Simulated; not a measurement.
# NaS2Cr, PBE0: a self-consistent calculation at fixed positions

Program: an electronic-structure code (development build), plane waves with its own PAW datasets. The cell matches entry 1538537 of the Crystallography Open Database, at 1.045 times its volume per atom.

## Input

Lengths are in Å, energies in eV and positions fractional. Keys for the starting density, mixing and convergence are left out.

```yaml
crystal:
  lattice:
    - [1.79290847, 1.03513829, 6.59192679]
    - [-1.79290847, 1.03513829, 6.59192679]
    - [0.0, -2.07027658, 6.59192679]
  atoms:
    - { symbol: Na, position: [0.5, 0.5, 0.5] }
    - { symbol: S, position: [0.263, 0.263, 0.263] }
    - { symbol: S, position: [0.737, 0.737, 0.737] }
    - { symbol: Cr, position: [0.0, 0.0, 0.0], spin: 3.0 }
kpoints:
  mp_grid: { grid: [2, 2, 2], shift: [0, 0, 0] }
magnetization:
  spin_polarized: true
scf:
  occupations: { method: fermi_dirac }
hamiltonian:
  pseudopotentials: { kind: paw }
  xc: pbe0
basis:
  ecutwfc: 420
```

## Result

The hybrid ran on the mesh above. Its free energy and density were then corrected to a 6×6×6 mesh, by adding the change that a PBE run showed between the two meshes.

- Free energy: -6673.7852 eV per cell, -1668.4463 eV per atom (its zero depends on the PAW datasets)
- Valence electrons: 35
- k-points at the start of the run: 4
- Spin: collinear
- Total spin moment of the cell: about 3.0 μB

Electrons near each atom are the smooth valence density's integral over a sphere (radii in Å: Na 1.40, S 1.32, Cr 1.40). The spheres may overlap, only waves up to 11 Å⁻¹ are summed, and the values aren't ionic charges. The spin moments are the program's own, from other spheres that don't overlap.

| Atom | Electrons | Spin moment, μB |
|---|---|---|
| Na 1 | 8.32 | -0.01 |
| S 2 | 5.41 | -0.15 |
| S 3 | 5.41 | -0.15 |
| Cr 4 | 13.09 | 3.02 |

Long-wave Fourier components of the smooth valence density, as its integral over the cell times exp(-iG·r), in electrons:

| h k l | d, Å | Re | Im |
|---|---|---|---|
| 1 1 1 | 6.592 | 6.87 | 0.00 |
| 2 2 2 | 3.296 | 11.2 | 0.00 |
| 0 0 1 | 3.068 | 2.26 | 0.00 |
| 0 1 0 | 3.068 | 2.26 | 0.00 |
| 1 0 0 | 3.068 | 2.26 | 0.00 |
| 1 1 0 | 2.963 | 10.7 | 0.00 |
| 0 1 1 | 2.963 | 10.7 | 0.00 |
| 1 0 1 | 2.963 | 10.7 | 0.00 |
| 2 1 1 | 2.630 | 18.6 | 0.00 |
| 1 1 2 | 2.630 | 18.6 | 0.00 |
| 1 2 1 | 2.630 | 18.6 | 0.00 |
| 2 1 2 | 2.442 | 0.60 | 0.00 |
| 2 2 1 | 2.442 | 0.60 | 0.00 |
| 1 2 2 | 2.442 | 0.60 | 0.00 |

This state isn't known to be the ground state. A hybrid can settle in a wrong state on a partly filled d or f shell, so these values are doubtful.
